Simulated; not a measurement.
# SBi2Te2C2Cl2O4Pb2, r2SCAN: a self-consistent calculation at fixed positions

Program: an electronic-structure code (development build), plane waves with its own PAW datasets. The cell is a stack of two films. It was generated, and needn't be a real material.

## Input

Lengths are in Å, energies in eV and positions fractional. Keys for the starting density, mixing and convergence are left out.

```yaml
crystal:
  lattice:
    - [10.099819, -0.04058, 0.013188]
    - [-0.34124, 4.290627, 0.031917]
    - [0.010946, 0.063131, 8.503606]
  atoms:
    - { symbol: S, position: [0.864932, 0.793739, 0.432671] }
    - { symbol: Bi, position: [0.024693, 0.366331, 0.241195] }
    - { symbol: Bi, position: [0.661688, 0.689086, 0.136982] }
    - { symbol: Te, position: [0.192536, 0.95792, 0.049318] }
    - { symbol: Te, position: [0.490013, 0.094212, 0.326283] }
    - { symbol: C, position: [0.619955, 0.439527, 0.672434] }
    - { symbol: C, position: [0.628031, 0.179411, 0.806541] }
    - { symbol: Cl, position: [0.993668, 0.08494, 0.634237] }
    - { symbol: Cl, position: [0.248175, 0.537131, 0.848226] }
    - { symbol: O, position: [0.726603, 0.593259, 0.659303] }
    - { symbol: O, position: [0.507575, 0.476173, 0.604375] }
    - { symbol: O, position: [0.512232, 0.01408, 0.824341] }
    - { symbol: O, position: [0.740523, 0.140182, 0.881946] }
    - { symbol: Pb, position: [0.906706, 0.585318, 0.875665] }
    - { symbol: Pb, position: [0.334056, 0.039345, 0.60862] }
kpoints:
  mp_grid: { grid: [2, 4, 2], shift: [0.5, 0.5, 0.0] }
magnetization:
  spin_polarized: false
scf:
  occupations: { method: fermi_dirac }
  lower_state_search: "off"
hamiltonian:
  pseudopotentials: { kind: paw }
  xc: r2scan
basis:
  ecutwfc: 500
```

## Result

- Free energy: -68499.9032 eV per cell, -4566.6602 eV per atom (its zero depends on the PAW datasets)
- Energy extrapolated to zero smearing: -68499.7899 eV per cell
- Valence electrons: 142
- k-points at the start of the run: 8
- Spin: not polarised

Electrons near each atom are the smooth valence density's integral over a sphere (radii in Å: S 1.32, Bi 1.40, Te 1.40, C 1.06, Cl 1.28, O 0.95, Pb 1.40). The spheres may overlap, only waves up to 11 Å⁻¹ are summed, and the values aren't ionic charges.

| Atom | Electrons |
|---|---|
| S 1 | 4.97 |
| Bi 2 | 12.64 |
| Bi 3 | 12.59 |
| Te 4 | 13.98 |
| Te 5 | 14.03 |
| C 6 | 5.55 |
| C 7 | 5.00 |
| Cl 8 | 6.16 |
| Cl 9 | 6.20 |
| O 10 | 6.01 |
| O 11 | 5.91 |
| O 12 | 5.82 |
| O 13 | 5.86 |
| Pb 14 | 11.77 |
| Pb 15 | 11.80 |

Long-wave Fourier components of the smooth valence density, as its integral over the cell times exp(-iG·r), in electrons:

| h k l | d, Å | Re | Im |
|---|---|---|---|
| 1 0 0 | 10.065 | -6.87 | 6.08 |
| 0 0 1 | 8.503 | 9.19 | 7.31 |
| 1 0 1 | 6.508 | 10.7 | -3.08 |
| 1 0 -1 | 6.483 | 18.3 | 5.03 |
| 2 0 0 | 5.032 | 7.73 | -6.44 |
| 2 0 1 | 4.338 | -32.8 | -32.7 |
| 2 0 -1 | 4.324 | -4.91 | -3.19 |
| 0 1 0 | 4.289 | 9.77 | -2.58 |
| 0 0 2 | 4.251 | -14.0 | -6.64 |
| 1 -1 0 | 4.070 | -6.38 | -25.6 |
| 1 0 2 | 3.922 | -2.87 | -6.95 |
| 1 0 -2 | 3.911 | 13.7 | -13.9 |
| 0 1 1 | 3.853 | -3.43 | 6.54 |
| 1 1 0 | 3.832 | -23.9 | -17.5 |

This state isn't known to be the ground state.
